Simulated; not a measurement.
# Fe2Ru4Sn2, r2SCAN +U: a self-consistent calculation at fixed positions

Program: an electronic-structure code (development build), plane waves with its own PAW datasets. The cell is a crystal's, with a point defect. It was generated, and needn't be a real material.

## Input

Lengths are in Å, energies in eV and positions fractional. Keys for the starting density, mixing and convergence are left out.

```yaml
crystal:
  lattice:
    - [-3.070146, -0.093458, 3.07514]
    - [2.936009, 0.052144, 2.941003]
    - [0.145603, 6.015164, -0.041314]
  atoms:
    - { symbol: Fe, position: [0.992356, 0.012, 0.009837] }
    - { symbol: Fe, position: [0.524236, 0.508967, 0.497275] }
    - { symbol: Ru, position: [0.97727, 0.975289, 0.521219] }
    - { symbol: Sn, position: [0.52364, 0.503273, 0.021071] }
    - { symbol: Ru, position: [0.99854, 0.486774, 0.240276] }
    - { symbol: Sn, position: [0.496858, 0.028738, 0.736979] }
    - { symbol: Ru, position: [0.996729, 0.509634, 0.754406] }
    - { symbol: Ru, position: [0.467666, 0.029244, 0.237424] }
kpoints:
  mp_grid: { grid: [4, 4, 3], shift: [0.5, 0.0, 0.5] }
magnetization:
  spin_polarized: false
scf:
  occupations: { method: gaussian, width: 0.0739 }
  lower_state_search: "off"
hamiltonian:
  pseudopotentials: { kind: paw }
  xc: r2scan
  hubbard:
    projectors: all-electron-ortho-atomic
    sites:
      - { species: Fe, l: d, u_eff: 1.36 }
      - { species: Ru, l: d, u_eff: 3.15 }
basis:
  ecutwfc: 500
```

## Result

- Free energy: -44590.2509 eV per cell, -5573.7814 eV per atom (its zero depends on the PAW datasets)
- Energy extrapolated to zero smearing: -44590.2375 eV per cell
- Valence electrons: 124
- k-points at the start of the run: 24
- Spin: not polarised

Electrons near each atom are the smooth valence density's integral over a sphere (radii in Å: Fe 1.40, Ru 1.40, Sn 1.40). The spheres may overlap, only waves up to 11 Å⁻¹ are summed, and the values aren't ionic charges.

| Atom | Electrons |
|---|---|
| Fe 1 | 16.12 |
| Fe 2 | 16.02 |
| Ru 3 | 15.56 |
| Sn 4 | 13.01 |
| Ru 5 | 15.53 |
| Sn 6 | 12.78 |
| Ru 7 | 15.59 |
| Ru 8 | 15.60 |

Eigenvalues of the Hubbard occupation matrices (for one spin):

- Fe 1 3d: 0.46 0.53 0.73 0.80 0.93
- Fe 2 3d: 0.46 0.64 0.70 0.80 0.87
- Ru 3 4d: 0.61 0.70 0.77 0.81 0.85
- Ru 5 4d: 0.63 0.70 0.79 0.81 0.85
- Ru 7 4d: 0.56 0.75 0.76 0.80 0.89
- Ru 8 4d: 0.71 0.74 0.76 0.79 0.81

Long-wave Fourier components of the smooth valence density, as the integral over the cell of the density times exp(-iG·r), in electrons:

| h k l | d, Å | Re | Im |
|---|---|---|---|
| 0 0 1 | 6.010 | -0.71 | -2.95 |
| 1 0 0 | 4.342 | 4.34 | 3.68 |
| 0 1 0 | 4.155 | -0.50 | -2.53 |
| 1 0 -1 | 3.595 | 7.89 | -5.47 |
| 0 1 1 | 3.458 | 1.89 | -2.90 |
| 1 0 1 | 3.449 | 3.74 | 2.07 |
| 0 1 -1 | 3.378 | 6.28 | -3.40 |
| 1 1 0 | 3.006 | 2.86 | -0.60 |
| 0 0 2 | 3.005 | 3.10 | -9.41 |
| 1 -1 0 | 2.998 | 4.26 | -6.28 |
| 1 -1 -1 | 2.736 | -1.81 | 1.17 |
| 1 1 -1 | 2.701 | 1.32 | -2.74 |
| 1 1 1 | 2.675 | -4.77 | -1.24 |
| 1 -1 1 | 2.633 | -2.76 | 1.56 |

This state isn't known to be the ground state. Spin polarisation was switched off, and a magnetic state may lie much lower.
